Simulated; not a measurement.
# GdSi2Eu2, r2SCAN: a self-consistent calculation at fixed positions

Program: an electronic-structure code (development build), plane waves with its own PAW datasets. The cell is a crystal's, with a point defect. It was generated, and needn't be a real material.

## Input

Lengths are in Å, energies in eV and positions fractional. Keys for the starting density, mixing and convergence are left out.

```yaml
crystal:
  lattice:
    - [2.325486, 4.02253, -0.002277]
    - [-2.317883, 4.01814, -0.003056]
    - [0.00156, -0.006166, 9.370362]
  atoms:
    - { symbol: Gd, position: [0.383662, 0.291372, 0.244472] }
    - { symbol: Si, position: [0.303864, 0.354761, 0.767719] }
    - { symbol: Si, position: [0.630258, 0.707744, 0.264094] }
    - { symbol: Eu, position: [0.017382, 0.977459, 0.99595] }
    - { symbol: Eu, position: [0.974069, 0.039162, 0.502259] }
kpoints:
  mp_grid: { grid: [5, 5, 2], shift: [0.0, 0.5, 0.5] }
magnetization:
  spin_polarized: false
scf:
  occupations: { method: fermi_dirac, width: 0.0259 }
  lower_state_search: standard
hamiltonian:
  pseudopotentials: { kind: paw }
  xc: r2scan
basis:
  ecutwfc: 500
```

## Result

- Free energy: -28160.5602 eV per cell, -5632.1120 eV per atom (its zero depends on the PAW datasets)
- Energy extrapolated to zero smearing: -28160.5384 eV per cell
- Valence electrons: 60
- k-points at the start of the run: 25
- Spin: not polarised

Electrons near each atom are the smooth valence density's integral over a sphere (radii in Å: Gd 1.40, Si 1.40, Eu 1.40). The spheres may overlap, only waves up to 11 Å⁻¹ are summed, and the values aren't ionic charges.

| Atom | Electrons |
|---|---|
| Gd 1 | 16.13 |
| Si 2 | 2.78 |
| Si 3 | 3.48 |
| Eu 4 | 14.61 |
| Eu 5 | 14.59 |

Long-wave Fourier components of the smooth valence density, as its integral over the cell times exp(-iG·r), in electrons:

| h k l | d, Å | Re | Im |
|---|---|---|---|
| 0 0 1 | 9.370 | 0.67 | -16.2 |
| 0 0 2 | 4.685 | 6.61 | 0.39 |
| 1 0 0 | 4.024 | 11.7 | -8.29 |
| 1 1 0 | 4.020 | 15.6 | 10.7 |
| 0 1 0 | 4.018 | 18.3 | -13.2 |
| 1 0 -1 | 3.698 | 5.04 | -13.9 |
| 1 0 1 | 3.697 | -5.39 | 6.57 |
| 1 1 -1 | 3.696 | -8.16 | -4.00 |
| 0 1 -1 | 3.694 | 8.75 | 0.76 |
| 1 1 1 | 3.693 | 7.76 | 7.96 |
| 0 1 1 | 3.691 | -8.75 | 6.50 |
| 0 0 3 | 3.123 | -1.15 | 12.4 |
| 1 0 -2 | 3.053 | 28.7 | 7.10 |
| 1 1 -2 | 3.053 | 24.8 | -10.2 |

This state isn't known to be the ground state.
